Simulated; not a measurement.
# WClSr2, r2SCAN: a self-consistent calculation at fixed positions

Program: an electronic-structure code (development build), plane waves with its own PAW datasets. The cell is a known structure type with other elements put in, at an estimated volume. It was generated, and needn't be a real material.

## Input

Lengths are in Å, energies in eV and positions fractional. Keys for the starting density, mixing and convergence are left out.

```yaml
crystal:
  lattice:
    - [2.006563, 3.475463, 0.0]
    - [-2.006563, 3.475463, 0.0]
    - [0.0, -2.316975, 7.188972]
  atoms:
    - { symbol: W, position: [0.5, 0.5, 0.5] }
    - { symbol: Cl, position: [0.0, 0.0, 0.0] }
    - { symbol: Sr, position: [0.2308, 0.2308, 0.6924] }
    - { symbol: Sr, position: [0.7692, 0.7692, 0.3076] }
kpoints:
  mp_grid: { grid: [5, 5, 3], shift: [0.0, 0.0, 0.5] }
magnetization:
  spin_polarized: false
scf:
  occupations: { method: fermi_dirac, width: 0.1061 }
  lower_state_search: "off"
hamiltonian:
  pseudopotentials: { kind: paw }
  xc: r2scan
basis:
  ecutwfc: 500
```

## Result

- Free energy: -18586.7151 eV per cell, -4646.6788 eV per atom (its zero depends on the PAW datasets)
- Energy extrapolated to zero smearing: -18586.6088 eV per cell
- Valence electrons: 41
- k-points at the start of the run: 24
- Spin: not polarised

Electrons near each atom are the smooth valence density's integral over a sphere (radii in Å: W 1.40, Cl 1.28, Sr 1.40). The spheres may overlap, only waves up to 11 Å⁻¹ are summed, and the values aren't ionic charges.

| Atom | Electrons |
|---|---|
| W 1 | 12.77 |
| Cl 2 | 6.22 |
| Sr 3 | 8.40 |
| Sr 4 | 8.40 |

Long-wave Fourier components of the smooth valence density, as its integral over the cell times exp(-iG·r), in electrons:

| h k l | d, Å | Re | Im |
|---|---|---|---|
| 0 0 1 | 7.189 | -12.3 | 0.00 |
| 0 0 2 | 3.595 | 5.00 | 0.00 |
| 0 1 0 | 3.431 | -3.04 | 0.00 |
| 1 1 -1 | 3.431 | -3.04 | 0.00 |
| 1 0 0 | 3.431 | -3.04 | 0.00 |
| 0 1 -1 | 3.308 | 2.20 | 0.00 |
| 1 1 0 | 3.308 | 2.20 | 0.00 |
| 1 0 -1 | 3.308 | 2.20 | 0.00 |
| 0 1 1 | 2.921 | 18.5 | 0.00 |
| 1 1 -2 | 2.921 | 18.5 | 0.00 |
| 1 0 1 | 2.921 | 18.5 | 0.00 |
| 0 1 -2 | 2.706 | 1.06 | 0.00 |
| 1 1 1 | 2.706 | 1.06 | 0.00 |
| 1 0 -2 | 2.706 | 1.06 | 0.00 |

This state isn't known to be the ground state.
